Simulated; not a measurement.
# Se8Lu4Cd2, r2SCAN: a self-consistent calculation at fixed positions

Program: an electronic-structure code (development build), plane waves with its own PAW datasets. The cell is a known structure type with other elements put in, at an estimated volume. It was generated, and needn't be a real material.

## Input

Lengths are in Å, energies in eV and positions fractional. Keys for the starting density, mixing and convergence are left out.

```yaml
crystal:
  lattice:
    - [0.0, 5.620107, 5.620107]
    - [5.620107, 0.0, 5.620107]
    - [5.620107, 5.620107, 0.0]
  atoms:
    - { symbol: Se, position: [0.378, 0.378, 0.378] }
    - { symbol: Se, position: [0.384, 0.872, 0.872] }
    - { symbol: Se, position: [0.378, 0.378, 0.866] }
    - { symbol: Se, position: [0.872, 0.384, 0.872] }
    - { symbol: Se, position: [0.866, 0.378, 0.378] }
    - { symbol: Se, position: [0.872, 0.872, 0.872] }
    - { symbol: Se, position: [0.378, 0.866, 0.378] }
    - { symbol: Se, position: [0.872, 0.872, 0.384] }
    - { symbol: Lu, position: [0.625, 0.625, 0.625] }
    - { symbol: Lu, position: [0.125, 0.625, 0.625] }
    - { symbol: Lu, position: [0.625, 0.625, 0.125] }
    - { symbol: Lu, position: [0.625, 0.125, 0.625] }
    - { symbol: Cd, position: [0.0, 0.0, 0.0] }
    - { symbol: Cd, position: [0.25, 0.25, 0.25] }
kpoints:
  mp_grid: { grid: [3, 3, 3], shift: [0.0, 0.0, 0.0] }
magnetization:
  spin_polarized: false
scf:
  occupations: { method: fermi_dirac }
  lower_state_search: "off"
hamiltonian:
  pseudopotentials: { kind: paw }
  xc: r2scan
basis:
  ecutwfc: 500
```

## Result

- Free energy: -119359.4545 eV per cell, -8525.6753 eV per atom (its zero depends on the PAW datasets)
- Energy extrapolated to zero smearing: -119359.4536 eV per cell
- Valence electrons: 268
- k-points at the start of the run: 4
- Spin: not polarised

Electrons near each atom are the smooth valence density's integral over a sphere (radii in Å: Se 1.40, Lu 1.40, Cd 1.40). The spheres may overlap, only waves up to 11 Å⁻¹ are summed, and the values aren't ionic charges.

| Atom | Electrons |
|---|---|
| Se 1 | 15.25 |
| Se 2 | 15.25 |
| Se 3 | 15.25 |
| Se 4 | 15.25 |
| Se 5 | 15.25 |
| Se 6 | 15.25 |
| Se 7 | 15.25 |
| Se 8 | 15.25 |
| Lu 9 | 22.86 |
| Lu 10 | 22.86 |
| Lu 11 | 22.86 |
| Lu 12 | 22.86 |
| Cd 13 | 18.93 |
| Cd 14 | 18.93 |

Long-wave Fourier components of the smooth valence density, as its integral over the cell times exp(-iG·r), in electrons:

| h k l | d, Å | Re | Im |
|---|---|---|---|
| 0 1 0 | 6.489 | -16.1 | 16.1 |
| 1 0 0 | 6.489 | -16.1 | 16.1 |
| 0 0 1 | 6.489 | -16.1 | 16.1 |
| 1 1 1 | 6.489 | -16.1 | -16.1 |
| 1 -1 0 | 3.974 | 31.2 | 0.00 |
| 0 1 -1 | 3.974 | 31.2 | 0.00 |
| 1 0 -1 | 3.974 | 31.2 | 0.00 |
| 1 2 1 | 3.974 | 31.2 | 0.00 |
| 2 1 1 | 3.974 | 31.2 | 0.00 |
| 1 1 2 | 3.974 | 31.2 | 0.00 |
| 0 2 1 | 3.389 | 39.7 | 39.7 |
| 1 2 0 | 3.389 | 39.7 | 39.7 |
| 1 -1 1 | 3.389 | 39.7 | -39.7 |
| 1 -1 -1 | 3.389 | 39.7 | 39.7 |

This state isn't known to be the ground state.
